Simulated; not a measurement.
# SrMg2As2, a composed functional: a self-consistent calculation at fixed positions

Program: an electronic-structure code (development build), plane waves with its own PAW datasets. The cell is a known structure type with other elements put in, at an estimated volume. It was generated, and needn't be a real material.

## Input

Lengths are in Å, energies in eV and positions fractional. Keys for the starting density, mixing and convergence are left out.

```yaml
crystal:
  lattice:
    - [2.237904, 3.876162, 0.0]
    - [-2.237904, 3.876162, 0.0]
    - [0.0, 0.0, 7.353112]
  atoms:
    - { symbol: Sr, position: [0.0, 0.0, 0.0] }
    - { symbol: Mg, position: [0.3333, 0.3334, 0.6342] }
    - { symbol: Mg, position: [0.6667, 0.6666, 0.3658] }
    - { symbol: As, position: [0.3333, 0.3334, 0.2507] }
    - { symbol: As, position: [0.6667, 0.6666, 0.7493] }
kpoints:
  mp_grid: { grid: [3, 3, 2], shift: [0, 0, 0] }
magnetization:
  spin_polarized: false
scf:
  occupations: { method: fermi_dirac }
hamiltonian:
  pseudopotentials: { kind: paw }
  xc:
    exchange: pbe
    correlation: pbe
    exx: { coeff: 0.45, omega: 0.335 }
basis:
  ecutwfc: 420
```

## Result

The hybrid ran on the mesh above. Its free energy and density were then corrected to a 5×5×3 mesh, by adding the change that a PBE run showed between the two meshes.

- Free energy: -17119.4086 eV per cell, -3423.8817 eV per atom (its zero depends on the PAW datasets)
- Valence electrons: 60
- k-points at the start of the run: 8
- Spin: not polarised

Electrons near each atom are the smooth valence density's integral over a sphere (radii in Å: Sr 1.40, Mg 1.40, As 1.40). The spheres may overlap, only waves up to 11 Å⁻¹ are summed, and the values aren't ionic charges.

| Atom | Electrons |
|---|---|
| Sr 1 | 8.03 |
| Mg 2 | 8.89 |
| Mg 3 | 8.89 |
| As 4 | 14.18 |
| As 5 | 14.18 |

Long-wave Fourier components of the smooth valence density, as its integral over the cell times exp(-iG·r), in electrons:

| h k l | d, Å | Re | Im |
|---|---|---|---|
| 0 0 1 | 7.353 | -3.90 | 0.00 |
| 0 1 0 | 3.876 | -13.6 | 0.00 |
| 1 0 0 | 3.876 | -13.6 | 0.00 |
| 1 1 0 | 3.876 | -13.6 | 0.00 |
| 0 0 2 | 3.677 | -19.0 | 0.00 |
| 0 1 1 | 3.429 | 0.90 | 0.00 |
| 0 1 -1 | 3.429 | 19.8 | 0.00 |
| 1 0 1 | 3.429 | 0.89 | 0.00 |
| 1 0 -1 | 3.429 | 19.8 | 0.00 |
| 1 1 1 | 3.429 | 19.8 | 0.00 |
| 1 1 -1 | 3.429 | 0.89 | 0.00 |
| 0 1 2 | 2.667 | 2.61 | 0.00 |
| 0 1 -2 | 2.667 | 25.4 | 0.00 |
| 1 0 2 | 2.667 | 2.59 | 0.00 |

This state isn't known to be the ground state.
